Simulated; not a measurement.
# BeF2, BLYP: a self-consistent calculation at fixed positions

Program: an electronic-structure code (development build), plane waves with its own PAW datasets. The system is an isolated atom, molecule or cluster in a periodic box.

## Input

Lengths are in Å, energies in eV and positions fractional. Keys for the starting density, mixing and convergence are left out.

```yaml
crystal:
  lattice:
    - [11.047183, 0.0, 0.0]
    - [0.0, 11.047183, 0.0]
    - [0.0, 0.0, 11.047183]
  atoms:
    - { symbol: Be, position: [0.5, 0.5, 0.5] }
    - { symbol: F, position: [0.610855465, 0.5, 0.57690382] }
    - { symbol: F, position: [0.389144535, 0.5, 0.57690382] }
kpoints:
  mp_grid: { grid: [1, 1, 1], shift: [0.0, 0.0, 0.0] }
magnetization:
  spin_polarized: false
scf:
  occupations: { method: fermi_dirac }
  lower_state_search: "off"
hamiltonian:
  pseudopotentials: { kind: paw }
  xc: blyp
basis:
  ecutwfc: 420
```

## Result

- Free energy: -1715.9449 eV per cell, -571.9816 eV per atom (its zero depends on the PAW datasets)
- Energy extrapolated to zero smearing: -1715.9449 eV per cell
- Valence electrons: 16
- k-points at the start of the run: 1
- Spin: not polarised

Electrons near each atom are the smooth valence density's integral over a sphere (radii in Å: Be 1.31, F 0.96). The spheres may overlap, only waves up to 11 Å⁻¹ are summed, and the values aren't ionic charges.

| Atom | Electrons |
|---|---|
| Be 1 | 3.93 |
| F 2 | 6.70 |
| F 3 | 6.70 |

Long-wave Fourier components of the smooth valence density, as its integral over the cell times exp(-iG·r), in electrons:

| h k l | d, Å | Re | Im |
|---|---|---|---|
| 0 0 1 | 11.047 | -13.9 | 6.83 |
| 0 1 0 | 11.047 | -15.6 | 0.00 |
| 1 0 0 | 11.047 | -12.1 | 0.00 |
| 0 1 1 | 7.811 | 13.5 | -6.67 |
| 0 1 -1 | 7.811 | 13.5 | 6.67 |
| 1 0 1 | 7.811 | 10.6 | -5.15 |
| 1 0 -1 | 7.811 | 10.6 | 5.15 |
| 1 1 0 | 7.811 | 11.8 | 0.00 |
| 1 -1 0 | 7.811 | 11.8 | 0.00 |
| 1 1 1 | 6.378 | -10.3 | 5.02 |
| 1 1 -1 | 6.378 | -10.3 | -5.02 |
| 1 -1 1 | 6.378 | -10.3 | 5.02 |
| 1 -1 -1 | 6.378 | -10.3 | -5.02 |
| 0 0 2 | 5.524 | 8.61 | -11.3 |

This state isn't known to be the ground state.
